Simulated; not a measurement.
# Tl4O6C2, a composed functional: a self-consistent calculation at fixed positions

Program: an electronic-structure code (development build), plane waves with its own PAW datasets. The cell matches entry 2017545 of the Crystallography Open Database, at 1.006 times its volume per atom.

## Input

Lengths are in Å, energies in eV and positions fractional. Keys for the starting density, mixing and convergence are left out.

```yaml
crystal:
  lattice:
    - [6.02140053, 2.57988458, 0.0]
    - [6.02140053, -2.57988458, 0.0]
    - [3.83013172, 0.0, -6.1104892]
  atoms:
    - { symbol: Tl, position: [0.065, 0.065, 0.694] }
    - { symbol: Tl, position: [0.935, 0.935, 0.306] }
    - { symbol: Tl, position: [0.365, 0.365, 0.7408] }
    - { symbol: Tl, position: [0.635, 0.635, 0.2592] }
    - { symbol: O, position: [0.38, 0.82, 0.998] }
    - { symbol: O, position: [0.18, 0.62, 0.002] }
    - { symbol: O, position: [0.62, 0.18, 0.002] }
    - { symbol: O, position: [0.82, 0.38, 0.998] }
    - { symbol: O, position: [0.66, 0.66, 0.68] }
    - { symbol: O, position: [0.34, 0.34, 0.32] }
    - { symbol: C, position: [0.62, 0.62, 0.895] }
    - { symbol: C, position: [0.38, 0.38, 0.105] }
kpoints:
  mp_grid: { grid: [4, 4, 3], shift: [0.5, 0.5, 0.0] }
magnetization:
  spin_polarized: false
scf:
  occupations: { method: gaussian, width: 0.0313 }
  lower_state_search: "off"
hamiltonian:
  pseudopotentials: { kind: paw }
  xc: { exchange: r2scan, correlation: pbesol }
basis:
  ecutwfc: 500
```

## Result

- Free energy: -49812.7444 eV per cell, -4151.0620 eV per atom (its zero depends on the PAW datasets)
- Energy extrapolated to zero smearing: -49812.7444 eV per cell
- Valence electrons: 96
- k-points at the start of the run: 16
- Spin: not polarised

Electrons near each atom are the smooth valence density's integral over a sphere (radii in Å: Tl 1.40, O 0.95, C 1.06). The spheres may overlap, only waves up to 11 Å⁻¹ are summed, and the values aren't ionic charges.

| Atom | Electrons |
|---|---|
| Tl 1 | 11.17 |
| Tl 2 | 11.17 |
| Tl 3 | 11.21 |
| Tl 4 | 11.21 |
| O 5 | 5.97 |
| O 6 | 5.97 |
| O 7 | 5.97 |
| O 8 | 5.97 |
| O 9 | 5.84 |
| O 10 | 5.84 |
| C 11 | 5.57 |
| C 12 | 5.57 |

Long-wave Fourier components of the smooth valence density, as its integral over the cell times exp(-iG·r), in electrons:

| h k l | d, Å | Re | Im |
|---|---|---|---|
| 0 0 1 | 6.111 | 14.0 | 0.00 |
| 1 1 1 | 5.668 | 11.4 | 0.00 |
| 1 1 0 | 5.102 | 13.8 | 0.00 |
| 0 1 0 | 4.605 | -8.25 | 0.00 |
| 1 0 0 | 4.605 | -8.25 | 0.00 |
| 0 1 1 | 4.192 | 1.22 | 0.00 |
| 1 0 1 | 4.192 | 1.22 | 0.00 |
| 1 1 2 | 3.594 | -5.29 | 0.00 |
| 0 1 -1 | 3.315 | -15.5 | 0.00 |
| 1 0 -1 | 3.315 | -15.5 | 0.00 |
| 1 1 -1 | 3.174 | -1.76 | 0.00 |
| 1 2 1 | 3.167 | 14.8 | 0.00 |
| 2 1 1 | 3.167 | 14.8 | 0.00 |
| 0 0 2 | 3.055 | -11.2 | 0.00 |

This state isn't known to be the ground state.
